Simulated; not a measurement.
# Pb4Au4Hg2, a composed functional: a self-consistent calculation at fixed positions

Program: an electronic-structure code (development build), plane waves with its own PAW datasets. The cell is a known structure type with other elements put in, then strained and with its atoms displaced. It was generated, and needn't be a real material.

## Input

Lengths are in Å, energies in eV and positions fractional. Keys for the starting density, mixing and convergence are left out.

```yaml
crystal:
  lattice:
    - [8.053432, -0.099376, 0.098664]
    - [-0.099376, 8.227827, -0.14255]
    - [0.046956, -0.067842, 4.044936]
  atoms:
    - { symbol: Pb, position: [0.175763, 0.671042, 0.496007] }
    - { symbol: Pb, position: [0.318271, 0.169327, 0.492419] }
    - { symbol: Pb, position: [0.823223, 0.33163, 0.500821] }
    - { symbol: Pb, position: [0.679487, 0.83186, 0.511455] }
    - { symbol: Au, position: [0.633501, 0.121303, 0.007085] }
    - { symbol: Au, position: [0.872055, 0.627224, 0.979829] }
    - { symbol: Au, position: [0.383075, 0.876577, 0.018489] }
    - { symbol: Au, position: [0.132606, 0.3761, 0.006982] }
    - { symbol: Hg, position: [0.008527, 0.991423, 0.002582] }
    - { symbol: Hg, position: [0.496847, 0.499207, 0.989238] }
kpoints:
  mp_grid: { grid: [1, 1, 3], shift: [0, 0, 0] }
magnetization:
  spin_polarized: false
scf:
  occupations: { method: gaussian, width: 0.107 }
hamiltonian:
  pseudopotentials: { kind: paw }
  xc: { preset: r2scan0, exx: 0.395 }
basis:
  ecutwfc: 500
```

## Result

The hybrid ran on the mesh above. Its free energy and density were then corrected to a 3×3×5 mesh, by adding the change that an r2SCAN run showed between the two meshes.

- Free energy: -127949.8757 eV per cell, -12794.9876 eV per atom (its zero depends on the PAW datasets)
- Valence electrons: 172
- k-points at the start of the run: 2
- Spin: not polarised

Electrons near each atom are the smooth valence density's integral over a sphere (radii in Å: Pb 1.40, Au 1.40, Hg 1.40). The spheres may overlap, only waves up to 11 Å⁻¹ are summed, and the values aren't ionic charges.

| Atom | Electrons |
|---|---|
| Pb 1 | 11.86 |
| Pb 2 | 11.85 |
| Pb 3 | 11.86 |
| Pb 4 | 11.87 |
| Au 5 | 17.81 |
| Au 6 | 17.80 |
| Au 7 | 17.82 |
| Au 8 | 17.80 |
| Hg 9 | 18.48 |
| Hg 10 | 18.48 |

Long-wave Fourier components of the smooth valence density, as its integral over the cell times exp(-iG·r), in electrons:

| h k l | d, Å | Re | Im |
|---|---|---|---|
| 0 1 0 | 8.223 | 0.61 | 1.40 |
| 1 0 0 | 8.050 | -0.18 | -0.45 |
| 1 -1 0 | 5.822 | -6.72 | 0.21 |
| 1 1 0 | 5.685 | -8.64 | 1.14 |
| 0 2 0 | 4.111 | 11.0 | 2.07 |
| 0 0 1 | 4.042 | 49.9 | -0.30 |
| 2 0 0 | 4.025 | 4.56 | -1.20 |
| 1 -2 0 | 3.697 | -13.3 | -0.84 |
| 0 1 -1 | 3.677 | 1.98 | 4.26 |
| 2 -1 0 | 3.650 | 14.5 | -5.70 |
| 1 0 1 | 3.647 | -4.55 | 0.68 |
| 1 2 0 | 3.627 | 10.9 | -0.83 |
| 2 1 0 | 3.582 | -13.0 | 1.17 |
| 0 1 1 | 3.580 | -1.30 | -2.47 |

This state isn't known to be the ground state.
